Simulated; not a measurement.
# Ge2RhRuYb, PBE: a self-consistent calculation at fixed positions

Program: an electronic-structure code (development build), plane waves with its own PAW datasets. The cell is a crystal's, with a point defect. It was generated, and needn't be a real material.

## Input

Lengths are in Å, energies in eV and positions fractional. Keys for the starting density, mixing and convergence are left out.

```yaml
crystal:
  lattice:
    - [0.027473, 4.158623, 0.021944]
    - [4.067901, 0.027473, -0.013901]
    - [2.063832, 2.067561, -4.927129]
  atoms:
    - { symbol: Ge, position: [0.371688, 0.389576, 0.250314] }
    - { symbol: Ge, position: [0.610437, 0.593851, 0.742489] }
    - { symbol: Rh, position: [0.754628, 0.254564, 0.494876] }
    - { symbol: Ru, position: [0.243713, 0.756572, 0.493049] }
    - { symbol: Yb, position: [0.002312, 0.994757, 0.004255] }
kpoints:
  mp_grid: { grid: [5, 5, 4], shift: [0.5, 0.0, 0.0] }
magnetization:
  spin_polarized: false
scf:
  occupations: { method: fermi_dirac }
  lower_state_search: "off"
hamiltonian:
  pseudopotentials: { kind: paw }
  xc: pbe
basis:
  ecutwfc: 420
```

## Result

- Free energy: -34669.6410 eV per cell, -6933.9282 eV per atom (its zero depends on the PAW datasets)
- Energy extrapolated to zero smearing: -34669.5609 eV per cell
- Valence electrons: 85
- k-points at the start of the run: 51
- Spin: not polarised

Electrons near each atom are the smooth valence density's integral over a sphere (radii in Å: Ge 1.40, Rh 1.40, Ru 1.40, Yb 1.40). The spheres may overlap, only waves up to 11 Å⁻¹ are summed, and the values aren't ionic charges.

| Atom | Electrons |
|---|---|
| Ge 1 | 13.65 |
| Ge 2 | 13.64 |
| Rh 3 | 16.65 |
| Ru 4 | 15.48 |
| Yb 5 | 22.07 |

Long-wave Fourier components of the smooth valence density, as its integral over the cell times exp(-iG·r), in electrons:

| h k l | d, Å | Re | Im |
|---|---|---|---|
| 0 0 1 | 4.931 | -7.63 | -1.60 |
| 1 0 0 | 3.846 | 3.46 | -0.14 |
| 1 0 1 | 3.817 | 3.19 | -2.98 |
| 0 1 1 | 3.769 | 5.95 | 0.21 |
| 0 1 0 | 3.751 | 1.20 | -1.33 |
| 1 1 1 | 2.927 | 14.7 | 2.19 |
| 1 -1 0 | 2.888 | 15.1 | -1.44 |
| 1 0 -1 | 2.592 | 26.8 | -0.42 |
| 1 0 2 | 2.566 | 28.8 | 1.44 |
| 0 1 2 | 2.565 | 29.2 | 0.08 |
| 0 1 -1 | 2.548 | 25.4 | 2.23 |
| 1 1 0 | 2.520 | 34.7 | 0.05 |
| 1 1 2 | 2.514 | 27.7 | -0.38 |
| 1 -1 -1 | 2.506 | 29.2 | -0.25 |

This state isn't known to be the ground state.
